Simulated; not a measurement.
# F6KRb2Bi, r2SCAN with spin-orbit coupling: a self-consistent calculation at fixed positions

Program: an electronic-structure code (development build), plane waves with its own PAW datasets. The cell matches entry 1525837 of the Crystallography Open Database, at 1.002 times its volume per atom.

## Input

Lengths are in Å, energies in eV and positions fractional. Keys for the starting density, mixing and convergence are left out.

```yaml
crystal:
  lattice:
    - [0.0, 4.687083, 4.687083]
    - [4.687083, 0.0, 4.687083]
    - [4.687083, 4.687083, 0.0]
  atoms:
    - { symbol: F, position: [0.765, 0.235, 0.235] }
    - { symbol: F, position: [0.235, 0.765, 0.235] }
    - { symbol: F, position: [0.235, 0.765, 0.765] }
    - { symbol: F, position: [0.765, 0.235, 0.765] }
    - { symbol: F, position: [0.235, 0.235, 0.765] }
    - { symbol: F, position: [0.765, 0.765, 0.235] }
    - { symbol: K, position: [0.5, 0.5, 0.5] }
    - { symbol: Rb, position: [0.25, 0.25, 0.25] }
    - { symbol: Rb, position: [0.75, 0.75, 0.75] }
    - { symbol: Bi, position: [0.0, 0.0, 0.0] }
kpoints:
  mp_grid: { grid: [4, 4, 4], shift: [0.0, 0.0, 0.0] }
magnetization:
  noncollinear: true
  spin_orbit: true
scf:
  occupations: { method: methfessel_paxton, width: 0.0973 }
hamiltonian:
  pseudopotentials: { kind: paw_fr }
  xc: r2scan
basis:
  ecutwfc: 500
```

## Result

- Free energy: -25335.4685 eV per cell, -2533.5469 eV per atom (its zero depends on the PAW datasets)
- Energy extrapolated to zero smearing: -25335.4685 eV per cell
- Valence electrons: 84
- k-points at the start of the run: 8
- Spin: spinor wavefunctions, with every site's spin moment under 0.01 μB

Electrons near each atom are the smooth valence density's integral over a sphere (radii in Å: F 0.96, K 1.40, Rb 1.40, Bi 1.40). The spheres may overlap, only waves up to 11 Å⁻¹ are summed, and the values aren't ionic charges.

| Atom | Electrons |
|---|---|
| F 1 | 6.72 |
| F 2 | 6.72 |
| F 3 | 6.72 |
| F 4 | 6.72 |
| F 5 | 6.72 |
| F 6 | 6.72 |
| K 7 | 7.94 |
| Rb 8 | 7.42 |
| Rb 9 | 7.42 |
| Bi 10 | 12.77 |

Long-wave Fourier components of the smooth valence density, as its integral over the cell times exp(-iG·r), in electrons:

| h k l | d, Å | Re | Im |
|---|---|---|---|
| 0 0 1 | 5.412 | 8.17 | 0.00 |
| 0 1 0 | 5.412 | 8.17 | 0.00 |
| 1 0 0 | 5.412 | 8.17 | 0.00 |
| 1 1 1 | 5.412 | 8.17 | 0.00 |
| 0 1 1 | 4.687 | 18.6 | 0.00 |
| 1 0 1 | 4.687 | 18.6 | 0.00 |
| 1 1 0 | 4.687 | 18.6 | 0.00 |
| 0 1 -1 | 3.314 | 12.3 | 0.00 |
| 1 0 -1 | 3.314 | 12.3 | 0.00 |
| 1 1 2 | 3.314 | 12.3 | 0.00 |
| 1 -1 0 | 3.314 | 12.3 | 0.00 |
| 1 2 1 | 3.314 | 12.3 | 0.00 |
| 2 1 1 | 3.314 | 12.3 | 0.00 |
| 0 1 2 | 2.826 | 1.61 | 0.00 |

This state isn't known to be the ground state.
